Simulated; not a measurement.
# Ba4Bi4Zn2, HSE06: a self-consistent calculation at fixed positions

Program: an electronic-structure code (development build), plane waves with its own PAW datasets. The cell matches entry 4315627 of the Crystallography Open Database, at 0.997 times its volume per atom.

## Input

Lengths are in Å, energies in eV and positions fractional. Keys for the starting density, mixing and convergence are left out.

```yaml
crystal:
  lattice:
    - [0.0, 0.0, 7.08228]
    - [7.155711, -3.63655, 3.54114]
    - [7.155711, 3.63655, -3.54114]
  atoms:
    - { symbol: Ba, position: [0.29327, 0.07086, 0.6574] }
    - { symbol: Ba, position: [0.70673, 0.92914, 0.3426] }
    - { symbol: Ba, position: [0.20673, 0.6574, 0.07086] }
    - { symbol: Ba, position: [0.79327, 0.3426, 0.92914] }
    - { symbol: Bi, position: [0.28871, 0.82502, 0.40244] }
    - { symbol: Bi, position: [0.71129, 0.17498, 0.59756] }
    - { symbol: Bi, position: [0.21129, 0.40244, 0.82502] }
    - { symbol: Bi, position: [0.78871, 0.59756, 0.17498] }
    - { symbol: Zn, position: [0.25, 0.5, 0.5] }
    - { symbol: Zn, position: [0.75, 0.5, 0.5] }
kpoints:
  mp_grid: { grid: [2, 2, 2], shift: [0, 0, 0] }
magnetization:
  spin_polarized: false
scf:
  occupations: { method: fermi_dirac, width: 0.0213 }
hamiltonian:
  pseudopotentials: { kind: paw }
  xc: hse06
basis:
  ecutwfc: 420
```

## Result

The hybrid ran on the mesh above. Its free energy and density were then corrected to a 4×3×3 mesh, by adding the change that a PBE run showed between the two meshes.

- Free energy: -80065.4928 eV per cell, -8006.5493 eV per atom (its zero depends on the PAW datasets)
- Valence electrons: 124
- k-points at the start of the run: 5
- Spin: not polarised

Electrons near each atom are the smooth valence density's integral over a sphere (radii in Å: Ba 1.40, Bi 1.40, Zn 1.40). The spheres may overlap, only waves up to 11 Å⁻¹ are summed, and the values aren't ionic charges.

| Atom | Electrons |
|---|---|
| Ba 1 | 7.34 |
| Ba 2 | 7.34 |
| Ba 3 | 7.34 |
| Ba 4 | 7.34 |
| Bi 5 | 12.98 |
| Bi 6 | 12.98 |
| Bi 7 | 12.98 |
| Bi 8 | 12.98 |
| Zn 9 | 11.16 |
| Zn 10 | 11.16 |

Long-wave Fourier components of the smooth valence density, as its integral over the cell times exp(-iG·r), in electrons:

| h k l | d, Å | Re | Im |
|---|---|---|---|
| 0 1 1 | 7.156 | 25.5 | 0.00 |
| 0 1 0 | 6.484 | -26.0 | 0.00 |
| 0 0 1 | 6.484 | -26.0 | 0.00 |
| 1 0 -2 | 4.139 | -20.2 | 0.00 |
| 1 2 0 | 4.139 | 20.2 | 0.00 |
| 1 -1 -1 | 4.139 | 20.2 | 0.00 |
| 1 1 1 | 4.139 | -20.2 | 0.00 |
| 0 2 1 | 3.989 | -18.2 | 0.00 |
| 0 1 2 | 3.989 | -18.2 | 0.00 |
| 0 1 -1 | 3.637 | -31.0 | 0.00 |
| 0 2 2 | 3.578 | -35.1 | 0.00 |
| 2 1 -1 | 3.541 | 36.9 | 0.00 |
| 0 2 0 | 3.242 | 15.0 | 0.00 |
| 0 0 2 | 3.242 | 15.0 | 0.00 |

This state isn't known to be the ground state.
